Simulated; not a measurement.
# O2, PBE: a self-consistent calculation at fixed positions

Program: an electronic-structure code (development build), plane waves with its own PAW datasets. The cell is a crystal's, with a point defect. It was generated, and needn't be a real material.

## Input

Lengths are in Å, energies in eV and positions fractional. Keys for the starting density, mixing and convergence are left out.

```yaml
crystal:
  lattice:
    - [0.001072, 2.487986, 2.378135]
    - [2.396816, -0.010427, 2.389634]
    - [2.399109, 2.501778, -0.01272]
  atoms:
    - { symbol: O, position: [0.25697, 0.225567, 0.32419] }
    - { symbol: O, position: [0.689382, 0.75507, 0.76996] }
kpoints:
  mp_grid: { grid: [6, 6, 6], shift: [0.5, 0.0, 0.5] }
magnetization:
  spin_polarized: false
scf:
  occupations: { method: fermi_dirac }
  lower_state_search: "off"
hamiltonian:
  pseudopotentials: { kind: paw }
  xc: pbe
basis:
  ecutwfc: 420
```

## Result

- Free energy: -1124.5882 eV per cell, -562.2941 eV per atom (its zero depends on the PAW datasets)
- Energy extrapolated to zero smearing: -1124.5335 eV per cell
- Valence electrons: 12
- k-points at the start of the run: 108
- Spin: not polarised

Electrons near each atom are the smooth valence density's integral over a sphere (radii in Å: O 0.95). The spheres may overlap, only waves up to 11 Å⁻¹ are summed, and the values aren't ionic charges.

| Atom | Electrons |
|---|---|
| O 1 | 5.00 |
| O 2 | 5.00 |

Long-wave Fourier components of the smooth valence density, as its integral over the cell times exp(-iG·r), in electrons:

| h k l | d, Å | Re | Im |
|---|---|---|---|
| 0 0 1 | 2.814 | -1.29 | 0.39 |
| 0 1 0 | 2.811 | 0.74 | 0.04 |
| 1 1 1 | 2.795 | 2.25 | -0.15 |
| 1 0 0 | 2.793 | -1.64 | -0.28 |
| 1 0 1 | 2.500 | -6.66 | 0.85 |
| 0 1 1 | 2.397 | -6.65 | 1.59 |
| 1 1 0 | 2.390 | -6.63 | -1.55 |
| 0 1 -1 | 1.736 | 4.14 | 1.54 |
| 1 1 2 | 1.732 | 3.77 | -1.43 |
| 1 -1 0 | 1.729 | 4.29 | 0.46 |
| 2 1 1 | 1.719 | 3.86 | 0.40 |
| 1 0 -1 | 1.693 | 3.84 | 1.92 |
| 1 2 1 | 1.692 | 4.20 | -0.02 |
| 1 0 2 | 1.500 | 1.64 | -0.74 |

This state isn't known to be the ground state.
